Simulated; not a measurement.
# S8Ni4Ce4, PBE: a self-consistent calculation at fixed positions

Program: an electronic-structure code (development build), plane waves with its own PAW datasets. The cell is a known structure type with other elements put in, then strained and with its atoms displaced. It was generated, and needn't be a real material.

## Input

Lengths are in Å, energies in eV and positions fractional. Keys for the starting density, mixing and convergence are left out.

```yaml
crystal:
  lattice:
    - [6.44341, -0.123539, -0.091961]
    - [-0.13757, 7.445686, 0.216766]
    - [-0.974886, 0.221354, 6.710386]
  atoms:
    - { symbol: S, position: [0.567415, 0.267993, 0.002336] }
    - { symbol: S, position: [0.405016, 0.781269, 0.49961] }
    - { symbol: S, position: [0.402558, 0.724438, 0.010061] }
    - { symbol: S, position: [0.586532, 0.22319, 0.501868] }
    - { symbol: S, position: [0.105122, 0.392878, 0.27899] }
    - { symbol: S, position: [0.908908, 0.895184, 0.209738] }
    - { symbol: S, position: [0.907052, 0.606084, 0.737446] }
    - { symbol: S, position: [0.095186, 0.10838, 0.751104] }
    - { symbol: Ni, position: [0.064902, 0.672263, 0.051486] }
    - { symbol: Ni, position: [0.92532, 0.160804, 0.433762] }
    - { symbol: Ni, position: [0.917078, 0.33431, 0.939855] }
    - { symbol: Ni, position: [0.064289, 0.833417, 0.551314] }
    - { symbol: Ce, position: [0.310275, 0.051715, 0.210688] }
    - { symbol: Ce, position: [0.695594, 0.551672, 0.306895] }
    - { symbol: Ce, position: [0.704984, 0.950355, 0.806676] }
    - { symbol: Ce, position: [0.305286, 0.464898, 0.705255] }
kpoints:
  mp_grid: { grid: [3, 3, 3], shift: [0.0, 0.0, 0.5] }
magnetization:
  spin_polarized: false
scf:
  occupations: { method: fermi_dirac }
  lower_state_search: "off"
hamiltonian:
  pseudopotentials: { kind: paw }
  xc: pbe
basis:
  ecutwfc: 420
```

## Result

- Free energy: -56899.0594 eV per cell, -3556.1912 eV per atom (its zero depends on the PAW datasets)
- Energy extrapolated to zero smearing: -56898.6720 eV per cell
- Valence electrons: 168
- k-points at the start of the run: 14
- Spin: not polarised

Electrons near each atom are the smooth valence density's integral over a sphere (radii in Å: S 1.32, Ni 1.38, Ce 1.40). The spheres may overlap, only waves up to 11 Å⁻¹ are summed, and the values aren't ionic charges.

| Atom | Electrons |
|---|---|
| S 1 | 5.41 |
| S 2 | 5.45 |
| S 3 | 5.44 |
| S 4 | 5.42 |
| S 5 | 5.36 |
| S 6 | 5.43 |
| S 7 | 5.45 |
| S 8 | 5.38 |
| Ni 9 | 17.69 |
| Ni 10 | 17.63 |
| Ni 11 | 17.44 |
| Ni 12 | 17.61 |
| Ce 13 | 9.32 |
| Ce 14 | 9.26 |
| Ce 15 | 9.29 |
| Ce 16 | 9.29 |

Long-wave Fourier components of the smooth valence density, as its integral over the cell times exp(-iG·r), in electrons:

| h k l | d, Å | Re | Im |
|---|---|---|---|
| 0 1 0 | 7.432 | 1.25 | 1.35 |
| 0 0 1 | 6.687 | -0.10 | -0.81 |
| 1 0 0 | 6.361 | 47.3 | 1.50 |
| 0 1 1 | 5.123 | -22.5 | -1.48 |
| 1 0 -1 | 5.018 | 0.47 | 0.82 |
| 1 -1 0 | 4.902 | -17.0 | -1.93 |
| 0 1 -1 | 4.832 | -21.0 | 2.63 |
| 1 1 0 | 4.766 | 19.3 | 2.68 |
| 1 -1 -1 | 4.293 | -13.4 | 0.09 |
| 1 0 1 | 4.286 | -0.76 | 1.83 |
| 1 1 -1 | 4.036 | -12.4 | 1.35 |
| 1 1 1 | 3.743 | -34.5 | 1.14 |
| 0 2 0 | 3.716 | -19.5 | -1.24 |
| 1 -1 1 | 3.683 | -34.5 | -2.04 |

This state isn't known to be the ground state.
